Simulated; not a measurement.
# Si2Ir2Nd, PBE: a self-consistent calculation at fixed positions

Program: an electronic-structure code (development build), plane waves with its own PAW datasets. The cell matches entry 1539467 of the Crystallography Open Database, at 0.987 times its volume per atom.

## Input

Lengths are in Å, energies in eV and positions fractional. Keys for the starting density, mixing and convergence are left out.

```yaml
crystal:
  lattice:
    - [0.0, 4.060545, 0.0]
    - [4.060545, 0.0, 0.0]
    - [2.030272, 2.030272, -5.026891]
  atoms:
    - { symbol: Si, position: [0.375, 0.375, 0.25] }
    - { symbol: Si, position: [0.625, 0.625, 0.75] }
    - { symbol: Ir, position: [0.75, 0.25, 0.5] }
    - { symbol: Ir, position: [0.25, 0.75, 0.5] }
    - { symbol: Nd, position: [0.0, 0.0, 0.0] }
kpoints:
  mp_grid: { grid: [5, 5, 4], shift: [0.5, 0.5, 0.5] }
magnetization:
  spin_polarized: false
scf:
  occupations: { method: fermi_dirac }
  lower_state_search: "off"
hamiltonian:
  pseudopotentials: { kind: paw }
  xc: pbe
basis:
  ecutwfc: 420
```

## Result

- Free energy: -32476.9190 eV per cell, -6495.3838 eV per atom (its zero depends on the PAW datasets)
- Energy extrapolated to zero smearing: -32476.6384 eV per cell
- Valence electrons: 56
- k-points at the start of the run: 30
- Spin: not polarised

Electrons near each atom are the smooth valence density's integral over a sphere (radii in Å: Si 1.40, Ir 1.40, Nd 1.40). The spheres may overlap, only waves up to 11 Å⁻¹ are summed, and the values aren't ionic charges.

| Atom | Electrons |
|---|---|
| Si 1 | 4.08 |
| Si 2 | 4.08 |
| Ir 3 | 16.31 |
| Ir 4 | 16.31 |
| Nd 5 | 11.58 |

Long-wave Fourier components of the smooth valence density, as its integral over the cell times exp(-iG·r), in electrons:

| h k l | d, Å | Re | Im |
|---|---|---|---|
| 0 0 1 | 5.027 | -17.5 | 0.00 |
| 0 1 0 | 3.765 | 5.84 | 0.00 |
| 0 1 1 | 3.765 | 5.84 | 0.00 |
| 1 0 0 | 3.765 | 5.84 | 0.00 |
| 1 0 1 | 3.765 | 5.84 | 0.00 |
| 1 1 1 | 2.871 | -11.1 | 0.00 |
| 1 -1 0 | 2.871 | -11.1 | 0.00 |
| 0 1 2 | 2.585 | 6.18 | 0.00 |
| 0 1 -1 | 2.585 | 6.18 | 0.00 |
| 1 0 2 | 2.585 | 6.18 | 0.00 |
| 1 0 -1 | 2.585 | 6.18 | 0.00 |
| 0 0 2 | 2.513 | 19.9 | 0.00 |
| 1 -1 1 | 2.493 | 21.0 | 0.00 |
| 1 -1 -1 | 2.493 | 21.0 | 0.00 |

This state isn't known to be the ground state.
